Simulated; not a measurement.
# Ag12B4O12, BLYP: a self-consistent calculation at fixed positions

Program: an electronic-structure code (development build), plane waves with its own PAW datasets. The cell is strained, with displaced atoms. It was generated, and needn't be a real material.

## Input

Lengths are in Å, energies in eV and positions fractional. Keys for the starting density, mixing and convergence are left out.

```yaml
crystal:
  lattice:
    - [4.925376, 8.468928, 3.372277]
    - [-0.058699, 0.013438, 6.796277]
    - [4.974843, -2.839169, 2.216909]
  atoms:
    - { symbol: Ag, position: [0.253814, 0.115802, 0.756403] }
    - { symbol: Ag, position: [0.251343, 0.623076, 0.765722] }
    - { symbol: Ag, position: [0.743746, 0.379754, 0.258304] }
    - { symbol: Ag, position: [0.748741, 0.872346, 0.254207] }
    - { symbol: Ag, position: [0.246699, 0.121246, 0.247679] }
    - { symbol: Ag, position: [0.243298, 0.6358, 0.243212] }
    - { symbol: Ag, position: [0.749825, 0.378474, 0.752146] }
    - { symbol: Ag, position: [0.753382, 0.871577, 0.753372] }
    - { symbol: Ag, position: [0.501608, 0.256061, 0.006207] }
    - { symbol: Ag, position: [0.503927, 0.743212, 0.999298] }
    - { symbol: Ag, position: [0.999586, 0.001862, 0.502065] }
    - { symbol: Ag, position: [0.00155, 0.499392, 0.504896] }
    - { symbol: B, position: [0.991728, 0.001757, 0.004052] }
    - { symbol: B, position: [0.006248, 0.498266, 0.001904] }
    - { symbol: B, position: [0.499977, 0.255209, 0.508824] }
    - { symbol: B, position: [0.50032, 0.760853, 0.491422] }
    - { symbol: O, position: [0.436982, 0.346545, 0.29673] }
    - { symbol: O, position: [0.432556, 0.853995, 0.302731] }
    - { symbol: O, position: [0.930605, 0.108989, 0.785225] }
    - { symbol: O, position: [0.930184, 0.602375, 0.796586] }
    - { symbol: O, position: [0.429091, 0.207649, 0.701813] }
    - { symbol: O, position: [0.431323, 0.724207, 0.713615] }
    - { symbol: O, position: [0.927613, 0.468395, 0.200706] }
    - { symbol: O, position: [0.928651, 0.969674, 0.200129] }
    - { symbol: O, position: [0.13551, 0.421634, 0.007746] }
    - { symbol: O, position: [0.146155, 0.924995, 0.995894] }
    - { symbol: O, position: [0.633225, 0.189832, 0.502107] }
    - { symbol: O, position: [0.63743, 0.681077, 0.49539] }
kpoints:
  mp_grid: { grid: [2, 3, 3], shift: [0.0, 0.0, 0.5] }
magnetization:
  spin_polarized: false
scf:
  occupations: { method: fermi_dirac, width: 0.0158 }
  lower_state_search: "off"
hamiltonian:
  pseudopotentials: { kind: paw }
  xc: blyp
basis:
  ecutwfc: 420
```

## Result

- Free energy: -98721.3798 eV per cell, -3525.7636 eV per atom (its zero depends on the PAW datasets)
- Energy extrapolated to zero smearing: -98721.3798 eV per cell
- Valence electrons: 312
- k-points at the start of the run: 10
- Spin: not polarised

Electrons near each atom are the smooth valence density's integral over a sphere (radii in Å: Ag 1.40, B 1.15, O 0.95). The spheres may overlap, only waves up to 11 Å⁻¹ are summed, and the values aren't ionic charges.

| Atom | Electrons |
|---|---|
| Ag 1 | 18.13 |
| Ag 2 | 18.01 |
| Ag 3 | 18.06 |
| Ag 4 | 18.06 |
| Ag 5 | 18.04 |
| Ag 6 | 18.05 |
| Ag 7 | 18.02 |
| Ag 8 | 18.01 |
| Ag 9 | 18.03 |
| Ag 10 | 18.06 |
| Ag 11 | 18.04 |
| Ag 12 | 18.02 |
| B 13 | 5.20 |
| B 14 | 5.75 |
| B 15 | 5.97 |
| B 16 | 5.68 |
| O 17 | 5.85 |
| O 18 | 5.94 |
| O 19 | 5.84 |
| O 20 | 5.84 |
| O 21 | 5.91 |
| O 22 | 5.81 |
| O 23 | 5.84 |
| O 24 | 5.94 |
| O 25 | 5.96 |
| O 26 | 5.78 |
| O 27 | 5.91 |
| O 28 | 5.88 |

Long-wave Fourier components of the smooth valence density, as its integral over the cell times exp(-iG·r), in electrons:

| h k l | d, Å | Re | Im |
|---|---|---|---|
| 1 0 0 | 9.805 | -0.48 | 0.72 |
| 0 1 0 | 6.065 | -0.33 | 1.88 |
| 1 1 0 | 6.032 | 1.09 | -2.75 |
| 0 0 1 | 5.746 | 2.41 | 0.11 |
| 1 1 1 | 5.115 | 2.36 | 0.34 |
| 0 1 1 | 5.106 | -2.47 | 2.03 |
| 1 0 1 | 4.984 | -30.6 | -13.6 |
| 1 0 -1 | 4.932 | -31.1 | -15.3 |
| 2 0 0 | 4.903 | -31.4 | 8.52 |
| 1 -1 0 | 4.579 | 0.14 | -3.75 |
| 2 1 0 | 4.537 | -2.01 | 0.02 |
| 2 1 1 | 4.121 | -2.60 | -1.23 |
| 1 -1 -1 | 4.107 | 1.78 | 2.03 |
| 2 0 1 | 3.752 | -8.45 | -0.44 |

This state isn't known to be the ground state.
